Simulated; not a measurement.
# Mn2O6Ca2, PBE +U: a self-consistent calculation at fixed positions

Program: an electronic-structure code (development build), plane waves with its own PAW datasets. The cell is a known structure type with other elements put in, at an estimated volume. It was generated, and needn't be a real material.

## Input

Lengths are in Å, energies in eV and positions fractional. Keys for the starting density, mixing and convergence are left out.

```yaml
crystal:
  lattice:
    - [0.0, 3.87598272, 3.87598272]
    - [3.87598272, 0.0, 3.87598272]
    - [3.87598272, 3.87598272, 0.0]
  atoms:
    - { symbol: Mn, position: [0.0, 0.0, 0.0], spin: 3.0 }
    - { symbol: Mn, position: [0.5, 0.5, 0.5], spin: 3.0 }
    - { symbol: O, position: [0.75, 0.25, 0.25] }
    - { symbol: O, position: [0.25, 0.75, 0.75] }
    - { symbol: O, position: [0.25, 0.75, 0.25] }
    - { symbol: O, position: [0.75, 0.25, 0.75] }
    - { symbol: O, position: [0.25, 0.25, 0.75] }
    - { symbol: O, position: [0.75, 0.75, 0.25] }
    - { symbol: Ca, position: [0.25, 0.25, 0.25] }
    - { symbol: Ca, position: [0.75, 0.75, 0.75] }
kpoints:
  mp_grid: { grid: [4, 4, 4], shift: [0.0, 0.0, 0.0] }
magnetization:
  spin_polarized: true
scf:
  occupations: { method: fermi_dirac }
hamiltonian:
  pseudopotentials: { kind: paw }
  xc: pbe
  hubbard:
    projectors: all-electron-ortho-atomic
    sites: [{ species: Mn, l: d, u_eff: 3.14 }]
basis:
  ecutwfc: 420
```

## Result

- Free energy: -14838.7146 eV per cell, -1483.8715 eV per atom (its zero depends on the PAW datasets)
- Energy extrapolated to zero smearing: -14838.6672 eV per cell
- Valence electrons: 86
- k-points at the start of the run: 8
- Spin: collinear
- Total spin moment of the cell: about 6.4 μB

Electrons near each atom are the smooth valence density's integral over a sphere (radii in Å: Mn 1.40, O 0.95, Ca 1.40). The spheres may overlap, only waves up to 11 Å⁻¹ are summed, and the values aren't ionic charges. The spin moments are the program's own, from other spheres that don't overlap.

| Atom | Electrons | Spin moment, μB |
|---|---|---|
| Mn 1 | 15.38 | 2.82 |
| Mn 2 | 15.38 | 2.82 |
| O 3 | 5.66 | -0.02 |
| O 4 | 5.66 | -0.02 |
| O 5 | 5.66 | -0.02 |
| O 6 | 5.66 | -0.02 |
| O 7 | 5.66 | -0.02 |
| O 8 | 5.66 | -0.02 |
| Ca 9 | 8.33 | 0.01 |
| Ca 10 | 8.33 | 0.01 |

Long-wave Fourier components of the smooth valence density, as its integral over the cell times exp(-iG·r), in electrons:

| h k l | d, Å | Re | Im |
|---|---|---|---|
| 0 1 1 | 3.876 | 19.9 | 0.00 |
| 1 0 1 | 3.876 | 19.9 | 0.00 |
| 1 1 0 | 3.876 | 19.9 | 0.00 |
| 0 1 -1 | 2.741 | 21.0 | 0.00 |
| 1 0 -1 | 2.741 | 21.0 | 0.00 |
| 1 1 2 | 2.741 | 21.0 | 0.00 |
| 1 2 1 | 2.741 | 21.0 | 0.00 |
| 1 -1 0 | 2.741 | 21.0 | 0.00 |
| 2 1 1 | 2.741 | 21.0 | 0.00 |
| 0 0 2 | 2.238 | -12.7 | 0.00 |
| 0 2 0 | 2.238 | -12.7 | 0.00 |
| 2 0 0 | 2.238 | -12.7 | 0.00 |
| 2 2 2 | 2.238 | -12.7 | 0.00 |
| 0 2 2 | 1.938 | 38.4 | 0.00 |

This state isn't known to be the ground state.
